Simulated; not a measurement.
# Sb2Au2Na4, PBE: a self-consistent calculation at fixed positions

Program: an electronic-structure code (development build), plane waves with its own PAW datasets. The cell is a slab in vacuum. It was generated, and needn't be a real material.

## Input

Lengths are in Å, energies in eV and positions fractional. Keys for the starting density, mixing and convergence are left out.

```yaml
crystal:
  lattice:
    - [6.027918, 0.0, 0.0]
    - [1.193857, -5.705009, 0.0]
    - [0.0, 0.0, 18.609735]
  atoms:
    - { symbol: Sb, position: [0.804916, 0.211757, 0.04702] }
    - { symbol: Sb, position: [0.219645, 0.735132, 0.192696] }
    - { symbol: Au, position: [0.511561, 0.478268, 0.121195] }
    - { symbol: Au, position: [0.522836, 0.514005, 0.278855] }
    - { symbol: Na, position: [0.998708, 0.680913, 0.039261] }
    - { symbol: Na, position: [0.046787, 0.308238, 0.199181] }
    - { symbol: Na, position: [0.640263, 0.948374, 0.187541] }
    - { symbol: Na, position: [0.358878, 0.023718, 0.041698] }
kpoints:
  mp_grid: { grid: [3, 3, 1], shift: [0.5, 0.0, 0.0] }
magnetization:
  spin_polarized: false
scf:
  occupations: { method: fermi_dirac }
  lower_state_search: "off"
hamiltonian:
  pseudopotentials: { kind: paw }
  xc: pbe
basis:
  ecutwfc: 420
```

## Result

- Free energy: -45214.1705 eV per cell, -5651.7713 eV per atom (its zero depends on the PAW datasets)
- Energy extrapolated to zero smearing: -45214.1637 eV per cell
- Valence electrons: 104
- k-points at the start of the run: 5
- Spin: not polarised

Electrons near each atom are the smooth valence density's integral over a sphere (radii in Å: Sb 1.40, Au 1.40, Na 1.40). The spheres may overlap, only waves up to 11 Å⁻¹ are summed, and the values aren't ionic charges.

| Atom | Electrons |
|---|---|
| Sb 1 | 13.20 |
| Sb 2 | 13.31 |
| Au 3 | 18.02 |
| Au 4 | 17.78 |
| Na 5 | 8.24 |
| Na 6 | 8.26 |
| Na 7 | 8.25 |
| Na 8 | 8.22 |

Long-wave Fourier components of the smooth valence density, as its integral over the cell times exp(-iG·r), in electrons:

| h k l | d, Å | Re | Im |
|---|---|---|---|
| 0 0 1 | 18.610 | 52.8 | -70.6 |
| 0 0 2 | 9.305 | -12.8 | -48.3 |
| 0 0 3 | 6.203 | -8.04 | -5.96 |
| 1 0 0 | 5.900 | -20.7 | 0.94 |
| 0 1 0 | 5.705 | -21.7 | 0.51 |
| 1 0 1 | 5.624 | -3.83 | 24.0 |
| 1 0 -1 | 5.624 | 2.61 | -17.2 |
| 0 1 1 | 5.455 | 4.89 | 17.0 |
| 0 1 -1 | 5.455 | -4.84 | -26.7 |
| 1 0 2 | 4.983 | 14.5 | 13.2 |
| 1 0 -2 | 4.983 | 16.9 | 4.84 |
| 0 1 2 | 4.864 | 16.8 | -7.79 |
| 0 1 -2 | 4.864 | 19.0 | -14.3 |
| 0 0 4 | 4.652 | 12.3 | -9.04 |

This state isn't known to be the ground state.
